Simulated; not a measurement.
# LaBAl2Ru2, a composed functional: a self-consistent calculation at fixed positions

Program: an electronic-structure code (development build), plane waves with its own PAW datasets. The cell is a slab in vacuum. It was generated, and needn't be a real material.

## Input

Lengths are in Å, energies in eV and positions fractional. Keys for the starting density, mixing and convergence are left out.

```yaml
crystal:
  lattice:
    - [4.187385, 0.0, 0.0]
    - [0.00857, 5.635404, 0.0]
    - [0.0, 0.0, 12.717559]
  atoms:
    - { symbol: La, position: [0.012427, 0.495265, 0.254015] }
    - { symbol: B, position: [0.993477, 0.035054, 0.249874] }
    - { symbol: Al, position: [0.507259, 0.270935, 0.08126] }
    - { symbol: Al, position: [0.515872, 0.727882, 0.094936] }
    - { symbol: Ru, position: [0.472312, 0.000699, 0.243207] }
    - { symbol: Ru, position: [0.965372, 0.011225, 0.088022] }
kpoints:
  mp_grid: { grid: [4, 3, 1], shift: [0.5, 0.0, 0.0] }
magnetization:
  spin_polarized: false
scf:
  occupations: { method: fermi_dirac }
  lower_state_search: "off"
hamiltonian:
  pseudopotentials: { kind: paw }
  xc: { exchange: b88, correlation: lda }
basis:
  ecutwfc: 420
```

## Result

- Free energy: -19493.9387 eV per cell, -3248.9898 eV per atom (its zero depends on the PAW datasets)
- Energy extrapolated to zero smearing: -19493.8652 eV per cell
- Valence electrons: 52
- k-points at the start of the run: 6
- Spin: not polarised

Electrons near each atom are the smooth valence density's integral over a sphere (radii in Å: La 1.40, B 1.15, Al 1.40, Ru 1.40). The spheres may overlap, only waves up to 11 Å⁻¹ are summed, and the values aren't ionic charges.

| Atom | Electrons |
|---|---|
| La 1 | 8.24 |
| B 2 | 3.03 |
| Al 3 | 2.24 |
| Al 4 | 2.28 |
| Ru 5 | 15.36 |
| Ru 6 | 15.30 |

Long-wave Fourier components of the smooth valence density, as its integral over the cell times exp(-iG·r), in electrons:

| h k l | d, Å | Re | Im |
|---|---|---|---|
| 0 0 1 | 12.718 | 18.4 | -39.7 |
| 0 0 2 | 6.359 | -17.0 | -17.4 |
| 0 1 0 | 5.635 | 21.7 | -1.84 |
| 0 1 1 | 5.152 | 10.3 | -16.0 |
| 0 1 -1 | 5.152 | 12.7 | 14.2 |
| 0 0 3 | 4.239 | -2.72 | 5.77 |
| 0 1 2 | 4.218 | -3.31 | -11.7 |
| 0 1 -2 | 4.218 | -2.01 | 11.9 |
| 1 0 0 | 4.187 | 5.58 | 0.34 |
| 1 0 1 | 3.977 | 6.29 | 1.32 |
| 1 0 -1 | 3.977 | 8.31 | 3.30 |
| 1 0 2 | 3.497 | 10.2 | -3.39 |
| 1 0 -2 | 3.497 | 5.94 | 10.2 |
| 0 1 3 | 3.388 | -2.91 | -3.36 |

This state isn't known to be the ground state.
